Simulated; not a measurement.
# Pt10Ho2, PBE +U: a self-consistent calculation at fixed positions

Program: an electronic-structure code (development build), plane waves with its own PAW datasets. The cell is a known structure type with other elements put in, at an estimated volume. It was generated, and needn't be a real material.

## Input

Lengths are in Å, energies in eV and positions fractional. Keys for the starting density, mixing and convergence are left out.

```yaml
crystal:
  lattice:
    - [5.21882638, 9.03926968, 0.0]
    - [-2.60941319, 4.51963484, 0.0]
    - [0.0, 0.0, 4.28752072]
  atoms:
    - { symbol: Pt, position: [0.16665, 0.3334, 0.0] }
    - { symbol: Pt, position: [0.66665, 0.3334, 0.0] }
    - { symbol: Pt, position: [0.3333, 0.6667, 0.0] }
    - { symbol: Pt, position: [0.8333, 0.6667, 0.0] }
    - { symbol: Pt, position: [0.25, 0.5, 0.5] }
    - { symbol: Pt, position: [0.75, 0.5, 0.5] }
    - { symbol: Pt, position: [0.25, 0.0, 0.5] }
    - { symbol: Pt, position: [0.75, 0.0, 0.5] }
    - { symbol: Pt, position: [0.0, 0.5, 0.5] }
    - { symbol: Pt, position: [0.5, 0.5, 0.5] }
    - { symbol: Ho, position: [0.0, 0.0, 0.0] }
    - { symbol: Ho, position: [0.5, 0.0, 0.0] }
kpoints:
  mp_grid: { grid: [2, 4, 4], shift: [0.0, 0.0, 0.0] }
magnetization:
  spin_polarized: true
scf:
  occupations: { method: fermi_dirac }
hamiltonian:
  pseudopotentials: { kind: paw }
  xc: pbe
  hubbard:
    projectors: all-electron-ortho-atomic
    sites: [{ species: Ho, l: f, u_eff: 4.81 }]
basis:
  ecutwfc: 420
```

## Result

- Free energy: -147874.3753 eV per cell, -12322.8646 eV per atom (its zero depends on the PAW datasets)
- Energy extrapolated to zero smearing: -147874.2418 eV per cell
- Valence electrons: 222
- k-points at the start of the run: 20 (the crystal's symmetry wasn't imposed)
- Spin: collinear

Electrons near each atom are the smooth valence density's integral over a sphere (radii in Å: Pt 1.40, Ho 1.40). The spheres may overlap, only waves up to 11 Å⁻¹ are summed, and the values aren't ionic charges. The spin moments are the program's own, from other spheres that don't overlap.

| Atom | Electrons | Spin moment, μB |
|---|---|---|
| Pt 1 | 17.30 | 0.00 |
| Pt 2 | 17.30 | 0.00 |
| Pt 3 | 17.30 | 0.00 |
| Pt 4 | 17.30 | 0.00 |
| Pt 5 | 17.36 | 0.00 |
| Pt 6 | 17.36 | 0.00 |
| Pt 7 | 17.35 | 0.00 |
| Pt 8 | 17.35 | 0.00 |
| Pt 9 | 17.36 | 0.00 |
| Pt 10 | 17.36 | 0.00 |
| Ho 11 | 18.71 | 3.98 |
| Ho 12 | 18.71 | 3.98 |

Long-wave Fourier components of the smooth valence density, as the integral over the cell of the density times exp(-iG·r), in electrons:

| h k l | d, Å | Re | Im |
|---|---|---|---|
| 0 1 0 | 4.520 | -23.6 | 0.01 |
| 2 0 0 | 4.520 | -23.6 | -0.01 |
| 2 1 0 | 4.520 | -23.6 | 0.00 |
| 0 0 1 | 4.287 | 5.04 | 0.00 |
| 0 1 1 | 3.111 | 27.3 | 0.01 |
| 0 1 -1 | 3.111 | 27.3 | 0.01 |
| 2 0 1 | 3.111 | 27.3 | -0.01 |
| 2 0 -1 | 3.111 | 27.3 | -0.01 |
| 2 1 1 | 3.111 | 27.3 | 0.00 |
| 2 1 -1 | 3.111 | 27.3 | 0.00 |
| 2 -1 0 | 2.609 | 42.3 | 0.02 |
| 2 2 0 | 2.609 | 42.3 | -0.01 |
| 4 1 0 | 2.609 | 42.3 | 0.01 |
| 0 2 0 | 2.260 | 51.8 | 0.01 |

This state isn't known to be the ground state. An open f shell has many self-consistent states, and a run often ends in a higher one.
